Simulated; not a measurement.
# Na2Au2O4, BLYP: a self-consistent calculation at fixed positions

Program: an electronic-structure code (development build), plane waves with its own PAW datasets. The cell matches entry 8101055 of the Crystallography Open Database, at 1.003 times its volume per atom.

## Input

Lengths are in Å, energies in eV and positions fractional. Keys for the starting density, mixing and convergence are left out.

```yaml
crystal:
  lattice:
    - [3.899143, 0.0, 0.0]
    - [1.949571, -5.691672, 0.0]
    - [0.0, 0.0, -5.69017]
  atoms:
    - { symbol: Na, position: [0.312, 0.376, 0.75] }
    - { symbol: Na, position: [0.688, 0.624, 0.25] }
    - { symbol: Au, position: [0.984, 0.032, 0.75] }
    - { symbol: Au, position: [0.016, 0.968, 0.25] }
    - { symbol: O, position: [0.118, 0.764, 0.0] }
    - { symbol: O, position: [0.882, 0.236, 0.5] }
    - { symbol: O, position: [0.882, 0.236, 0.0] }
    - { symbol: O, position: [0.118, 0.764, 0.5] }
kpoints:
  mp_grid: { grid: [5, 3, 3], shift: [0.5, 0.0, 0.5] }
magnetization:
  spin_polarized: false
scf:
  occupations: { method: fermi_dirac }
  lower_state_search: "off"
hamiltonian:
  pseudopotentials: { kind: paw }
  xc: blyp
basis:
  ecutwfc: 420
```

## Result

- Free energy: -31602.5153 eV per cell, -3950.3144 eV per atom (its zero depends on the PAW datasets)
- Energy extrapolated to zero smearing: -31602.5152 eV per cell
- Valence electrons: 80
- k-points at the start of the run: 16
- Spin: not polarised

Electrons near each atom are the smooth valence density's integral over a sphere (radii in Å: Na 1.40, Au 1.40, O 0.95). The spheres may overlap, only waves up to 11 Å⁻¹ are summed, and the values aren't ionic charges.

| Atom | Electrons |
|---|---|
| Na 1 | 8.30 |
| Na 2 | 8.30 |
| Au 3 | 18.66 |
| Au 4 | 18.66 |
| O 5 | 5.74 |
| O 6 | 5.74 |
| O 7 | 5.74 |
| O 8 | 5.74 |

Long-wave Fourier components of the smooth valence density, as its integral over the cell times exp(-iG·r), in electrons:

| h k l | d, Å | Re | Im |
|---|---|---|---|
| 0 1 0 | 5.692 | 22.4 | 0.00 |
| 0 1 1 | 4.024 | 16.0 | 0.00 |
| 0 1 -1 | 4.024 | -16.0 | 0.00 |
| 1 0 0 | 3.689 | 35.8 | 0.00 |
| 1 1 0 | 3.689 | 35.8 | 0.00 |
| 1 1 1 | 3.095 | -10.1 | 0.00 |
| 1 1 -1 | 3.095 | 10.1 | 0.00 |
| 1 0 1 | 3.095 | 10.1 | 0.00 |
| 1 0 -1 | 3.095 | -10.1 | 0.00 |
| 0 2 0 | 2.846 | 3.38 | 0.00 |
| 0 0 2 | 2.845 | -17.8 | 0.00 |
| 1 2 0 | 2.719 | 21.6 | 0.00 |
| 1 -1 0 | 2.719 | 21.6 | 0.00 |
| 0 2 1 | 2.545 | -4.58 | 0.00 |

This state isn't known to be the ground state.
